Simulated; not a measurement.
# Te4Mo2, PBE: a self-consistent calculation at fixed positions

Program: an electronic-structure code (development build), plane waves with its own PAW datasets. The cell is a known structure type with other elements put in, at an estimated volume. It was generated, and needn't be a real material.

## Input

Lengths are in Å, energies in eV and positions fractional. Keys for the starting density, mixing and convergence are left out.

```yaml
crystal:
  lattice:
    - [1.752612, 3.035611, 0.0]
    - [-1.752612, 3.035611, 0.0]
    - [0.0, 0.0, 13.752245]
  atoms:
    - { symbol: Te, position: [0.3333, 0.3334, 0.625] }
    - { symbol: Te, position: [0.6666, 0.6667, 0.125] }
    - { symbol: Te, position: [0.3333, 0.3334, 0.875] }
    - { symbol: Te, position: [0.6667, 0.6667, 0.375] }
    - { symbol: Mo, position: [0.3333, 0.3334, 0.25] }
    - { symbol: Mo, position: [0.6666, 0.6667, 0.75] }
kpoints:
  mp_grid: { grid: [6, 6, 2], shift: [0.0, 0.0, 0.5] }
magnetization:
  spin_polarized: false
scf:
  occupations: { method: fermi_dirac }
  lower_state_search: "off"
hamiltonian:
  pseudopotentials: { kind: paw }
  xc: pbe
basis:
  ecutwfc: 420
```

## Result

- Free energy: -37833.0482 eV per cell, -6305.5080 eV per atom (its zero depends on the PAW datasets)
- Energy extrapolated to zero smearing: -37833.0453 eV per cell
- Valence electrons: 92
- k-points at the start of the run: 36
- Spin: not polarised

Electrons near each atom are the smooth valence density's integral over a sphere (radii in Å: Te 1.40, Mo 1.40). The spheres may overlap, only waves up to 11 Å⁻¹ are summed, and the values aren't ionic charges.

| Atom | Electrons |
|---|---|
| Te 1 | 14.29 |
| Te 2 | 14.29 |
| Te 3 | 14.29 |
| Te 4 | 14.29 |
| Mo 5 | 12.86 |
| Mo 6 | 12.86 |

Long-wave Fourier components of the smooth valence density, as its integral over the cell times exp(-iG·r), in electrons:

| h k l | d, Å | Re | Im |
|---|---|---|---|
| 0 0 2 | 6.876 | -24.6 | 0.00 |
| 0 0 4 | 3.438 | -24.2 | 0.00 |
| 0 1 0 | 3.036 | -26.9 | 0.01 |
| 1 0 0 | 3.036 | -26.9 | -0.01 |
| 1 1 0 | 3.036 | -26.9 | 0.00 |
| 0 1 1 | 2.964 | 9.52 | 0.00 |
| 0 1 -1 | 2.964 | -9.52 | 0.00 |
| 1 0 1 | 2.964 | 9.52 | 0.00 |
| 1 0 -1 | 2.964 | -9.53 | 0.00 |
| 1 1 1 | 2.964 | -9.52 | 0.00 |
| 1 1 -1 | 2.964 | 9.53 | -0.01 |
| 0 1 2 | 2.777 | 7.01 | 0.00 |
| 0 1 -2 | 2.777 | 7.01 | 0.00 |
| 1 0 2 | 2.777 | 7.01 | 0.01 |

This state isn't known to be the ground state.
